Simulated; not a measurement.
# SiRh, r2SCAN: a self-consistent calculation at fixed positions

Program: an electronic-structure code (development build), plane waves with its own PAW datasets. The cell is a known structure type with other elements put in, at an estimated volume. It was generated, and needn't be a real material.

## Input

Lengths are in Å, energies in eV and positions fractional. Keys for the starting density, mixing and convergence are left out.

```yaml
crystal:
  lattice:
    - [2.893146, 0.0, 0.0]
    - [0.0, 2.893146, 0.0]
    - [0.0, 0.0, 2.893146]
  atoms:
    - { symbol: Si, position: [0.0, 0.0, 0.0] }
    - { symbol: Rh, position: [0.5, 0.5, 0.5] }
kpoints:
  mp_grid: { grid: [6, 6, 6], shift: [0.5, 0.5, 0.5] }
magnetization:
  spin_polarized: false
scf:
  occupations: { method: fermi_dirac }
  lower_state_search: "off"
hamiltonian:
  pseudopotentials: { kind: paw }
  xc: r2scan
basis:
  ecutwfc: 500
```

## Result

- Free energy: -7055.2928 eV per cell, -3527.6464 eV per atom (its zero depends on the PAW datasets)
- Energy extrapolated to zero smearing: -7055.2697 eV per cell
- Valence electrons: 21
- k-points at the start of the run: 10
- Spin: not polarised

Electrons near each atom are the smooth valence density's integral over a sphere (radii in Å: Si 1.40, Rh 1.40). The spheres may overlap, only waves up to 11 Å⁻¹ are summed, and the values aren't ionic charges.

| Atom | Electrons |
|---|---|
| Si 1 | 3.91 |
| Rh 2 | 16.84 |

Long-wave Fourier components of the smooth valence density, as the integral over the cell of the density times exp(-iG·r), in electrons:

| h k l | d, Å | Re | Im |
|---|---|---|---|
| 0 0 1 | 2.893 | -9.50 | 0.00 |
| 0 1 0 | 2.893 | -9.50 | 0.00 |
| 1 0 0 | 2.893 | -9.50 | 0.00 |
| 0 1 1 | 2.046 | 6.91 | 0.00 |
| 0 1 -1 | 2.046 | 6.91 | 0.00 |
| 1 0 1 | 2.046 | 6.91 | 0.00 |
| 1 0 -1 | 2.046 | 6.91 | 0.00 |
| 1 1 0 | 2.046 | 6.91 | 0.00 |
| 1 -1 0 | 2.046 | 6.91 | 0.00 |
| 1 1 1 | 1.670 | -4.99 | 0.00 |
| 1 1 -1 | 1.670 | -4.99 | 0.00 |
| 1 -1 1 | 1.670 | -4.99 | 0.00 |
| 1 -1 -1 | 1.670 | -4.99 | 0.00 |
| 0 0 2 | 1.447 | 3.24 | 0.00 |

This state isn't known to be the ground state.
